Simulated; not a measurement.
# O3SrHf, PBE: a self-consistent calculation at fixed positions

Program: an electronic-structure code (development build), plane waves with its own PAW datasets. The cell matches entry 1521392 of the Crystallography Open Database, at 1.020 times its volume per atom.

## Input

Lengths are in Å, energies in eV and positions fractional. Keys for the starting density, mixing and convergence are left out.

```yaml
crystal:
  lattice:
    - [4.141753, 0.0, 0.0]
    - [0.0, 4.141753, 0.0]
    - [0.0, 0.0, 4.141753]
  atoms:
    - { symbol: O, position: [0.5, 0.0, 0.0] }
    - { symbol: O, position: [0.0, 0.5, 0.0] }
    - { symbol: O, position: [0.0, 0.0, 0.5] }
    - { symbol: Sr, position: [0.5, 0.5, 0.5] }
    - { symbol: Hf, position: [0.0, 0.0, 0.0] }
kpoints:
  mp_grid: { grid: [4, 4, 4], shift: [0.5, 0.5, 0.5] }
magnetization:
  spin_polarized: false
scf:
  occupations: { method: fermi_dirac }
  lower_state_search: "off"
hamiltonian:
  pseudopotentials: { kind: paw }
  xc: pbe
basis:
  ecutwfc: 420
```

## Result

- Free energy: -20976.9524 eV per cell, -4195.3905 eV per atom (its zero depends on the PAW datasets)
- Energy extrapolated to zero smearing: -20976.9524 eV per cell
- Valence electrons: 54
- k-points at the start of the run: 4
- Spin: not polarised

Electrons near each atom are the smooth valence density's integral over a sphere (radii in Å: O 0.95, Sr 1.40, Hf 1.40). The spheres may overlap, only waves up to 11 Å⁻¹ are summed, and the values aren't ionic charges.

| Atom | Electrons |
|---|---|
| O 1 | 5.74 |
| O 2 | 5.74 |
| O 3 | 5.74 |
| Sr 4 | 7.96 |
| Hf 5 | 24.53 |

Long-wave Fourier components of the smooth valence density, as its integral over the cell times exp(-iG·r), in electrons:

| h k l | d, Å | Re | Im |
|---|---|---|---|
| 0 0 1 | 4.142 | 19.5 | 0.00 |
| 0 1 0 | 4.142 | 19.5 | 0.00 |
| 1 0 0 | 4.142 | 19.5 | 0.00 |
| 0 1 1 | 2.929 | 17.1 | 0.00 |
| 0 1 -1 | 2.929 | 17.1 | 0.00 |
| 1 0 1 | 2.929 | 17.1 | 0.00 |
| 1 0 -1 | 2.929 | 17.1 | 0.00 |
| 1 1 0 | 2.929 | 17.1 | 0.00 |
| 1 -1 0 | 2.929 | 17.1 | 0.00 |
| 1 1 1 | 2.391 | -0.06 | 0.00 |
| 1 1 -1 | 2.391 | -0.06 | 0.00 |
| 1 -1 1 | 2.391 | -0.06 | 0.00 |
| 1 -1 -1 | 2.391 | -0.06 | 0.00 |
| 0 0 2 | 2.071 | 24.8 | 0.00 |

This state isn't known to be the ground state.
